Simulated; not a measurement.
# PbGeSe4Li2, a composed functional: a self-consistent calculation at fixed positions

Program: an electronic-structure code (development build), plane waves with its own PAW datasets. The cell is a known structure type with other elements put in, then strained and with its atoms displaced. It was generated, and needn't be a real material.

## Input

Lengths are in Å, energies in eV and positions fractional. Keys for the starting density, mixing and convergence are left out.

```yaml
crystal:
  lattice:
    - [-3.338593, 3.292751, 3.911574]
    - [3.326218, -3.29384, 3.902089]
    - [3.32046, 3.275707, -3.91249]
  atoms:
    - { symbol: Pb, position: [0.012926, 0.956617, 0.967358] }
    - { symbol: Ge, position: [0.523634, 0.502225, 0.030829] }
    - { symbol: Se, position: [0.486956, 0.472764, 0.602933] }
    - { symbol: Se, position: [0.532988, 0.089363, 0.973873] }
    - { symbol: Se, position: [0.869957, 0.837418, 0.40763] }
    - { symbol: Se, position: [0.140365, 0.56652, 0.970513] }
    - { symbol: Li, position: [0.767275, 0.257823, 0.538827] }
    - { symbol: Li, position: [0.192321, 0.723918, 0.455756] }
kpoints:
  mp_grid: { grid: [4, 4, 4], shift: [0.0, 0.0, 0.0] }
magnetization:
  spin_polarized: false
scf:
  occupations: { method: cold, width: 0.0406 }
  lower_state_search: "off"
hamiltonian:
  pseudopotentials: { kind: paw }
  xc: { exchange: pbe, correlation: lda }
basis:
  ecutwfc: 420
```

## Result

- Free energy: -38782.1391 eV per cell, -4847.7674 eV per atom (its zero depends on the PAW datasets)
- Energy extrapolated to zero smearing: -38782.1391 eV per cell
- Valence electrons: 98
- k-points at the start of the run: 36
- Spin: not polarised

Electrons near each atom are the smooth valence density's integral over a sphere (radii in Å: Pb 1.40, Ge 1.40, Se 1.40, Li 1.40). The spheres may overlap, only waves up to 11 Å⁻¹ are summed, and the values aren't ionic charges.

| Atom | Electrons |
|---|---|
| Pb 1 | 11.97 |
| Ge 2 | 13.39 |
| Se 3 | 15.15 |
| Se 4 | 15.12 |
| Se 5 | 15.46 |
| Se 6 | 15.30 |
| Li 7 | 3.01 |
| Li 8 | 3.11 |

Long-wave Fourier components of the smooth valence density, as its integral over the cell times exp(-iG·r), in electrons:

| h k l | d, Å | Re | Im |
|---|---|---|---|
| 1 0 -1 | 5.071 | -10.7 | -4.66 |
| 0 1 0 | 5.055 | -9.35 | 10.7 |
| 0 1 -1 | 5.029 | -5.72 | 1.43 |
| 1 0 0 | 5.027 | -8.97 | 2.13 |
| 1 -1 0 | 4.685 | 18.6 | -8.09 |
| 0 0 1 | 4.659 | 21.6 | 5.25 |
| 1 1 -1 | 3.907 | -4.35 | 0.30 |
| 1 -1 -1 | 3.323 | -17.9 | 3.43 |
| 1 -1 1 | 3.284 | -19.4 | -3.15 |
| 2 0 -1 | 3.003 | 12.3 | -36.5 |
| 0 2 -1 | 2.998 | 22.0 | -35.6 |
| 1 1 -2 | 2.997 | 25.3 | 39.5 |
| 1 1 0 | 2.990 | 17.2 | 32.0 |
| 2 -1 -1 | 2.780 | 4.64 | 13.0 |

This state isn't known to be the ground state.
